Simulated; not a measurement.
# Sb2Rb2Mn2, a composed functional: a self-consistent calculation at fixed positions

Program: an electronic-structure code (development build), plane waves with its own PAW datasets. The cell is strained, with displaced atoms. It was generated, and needn't be a real material.

## Input

Lengths are in Å, energies in eV and positions fractional. Keys for the starting density, mixing and convergence are left out.

```yaml
crystal:
  lattice:
    - [4.644175, -0.010855, 0.074743]
    - [-0.010855, 4.789225, 0.122692]
    - [0.133671, 0.219425, 8.493966]
  atoms:
    - { symbol: Sb, position: [0.012602, 0.520687, 0.200842] }
    - { symbol: Sb, position: [0.530942, 0.992228, 0.805019] }
    - { symbol: Rb, position: [0.003892, 0.500321, 0.647385] }
    - { symbol: Rb, position: [0.494101, 0.951704, 0.364738] }
    - { symbol: Mn, position: [0.91863, 0.001393, 0.001529], spin: 4.5 }
    - { symbol: Mn, position: [0.490634, 0.496617, 0.017603], spin: 4.5 }
kpoints:
  mp_grid: { grid: [4, 4, 2], shift: [0, 0, 0] }
magnetization:
  spin_polarized: true
scf:
  occupations: { method: fermi_dirac, width: 0.0141 }
hamiltonian:
  pseudopotentials: { kind: paw }
  xc:
    exchange: pbe
    correlation: pbe
    exx: { coeff: 0.171, omega: 0.317 }
basis:
  ecutwfc: 420
```

## Result

- Free energy: -27311.0255 eV per cell, -4551.8376 eV per atom (its zero depends on the PAW datasets)
- Energy extrapolated to zero smearing: -27311.0255 eV per cell
- Valence electrons: 78
- k-points at the start of the run: 20
- Spin: collinear
- Total spin moment of the cell: about 0.0 μB

Electrons near each atom are the smooth valence density's integral over a sphere (radii in Å: Sb 1.40, Rb 1.40, Mn 1.40). The spheres may overlap, only waves up to 11 Å⁻¹ are summed, and the values aren't ionic charges. The spin moments are the program's own, from other spheres that don't overlap.

| Atom | Electrons | Spin moment, μB |
|---|---|---|
| Sb 1 | 13.24 | 0.01 |
| Sb 2 | 13.26 | 0.00 |
| Rb 3 | 7.48 | 0.00 |
| Rb 4 | 7.49 | 0.00 |
| Mn 5 | 13.94 | 4.18 |
| Mn 6 | 13.86 | -4.33 |

Long-wave Fourier components of the smooth valence density, as the integral over the cell of the density times exp(-iG·r), in electrons:

| h k l | d, Å | Re | Im |
|---|---|---|---|
| 0 0 1 | 8.482 | 27.3 | -1.47 |
| 0 1 0 | 4.784 | -0.19 | 3.66 |
| 1 0 0 | 4.642 | -1.38 | 6.40 |
| 0 1 1 | 4.262 | 2.49 | 13.0 |
| 0 0 2 | 4.241 | 3.45 | -2.03 |
| 1 0 1 | 4.128 | -4.41 | -5.01 |
| 0 1 -1 | 4.078 | -1.77 | -14.4 |
| 1 0 -1 | 4.019 | 1.47 | 16.6 |
| 1 -1 0 | 3.341 | -8.09 | 9.07 |
| 1 1 0 | 3.322 | -7.81 | 8.14 |
| 0 1 2 | 3.258 | 0.36 | 20.6 |
| 1 0 2 | 3.182 | -3.93 | -13.9 |
| 1 1 1 | 3.157 | 18.9 | 6.28 |
| 1 -1 -1 | 3.123 | 21.0 | 6.67 |

This state isn't known to be the ground state.
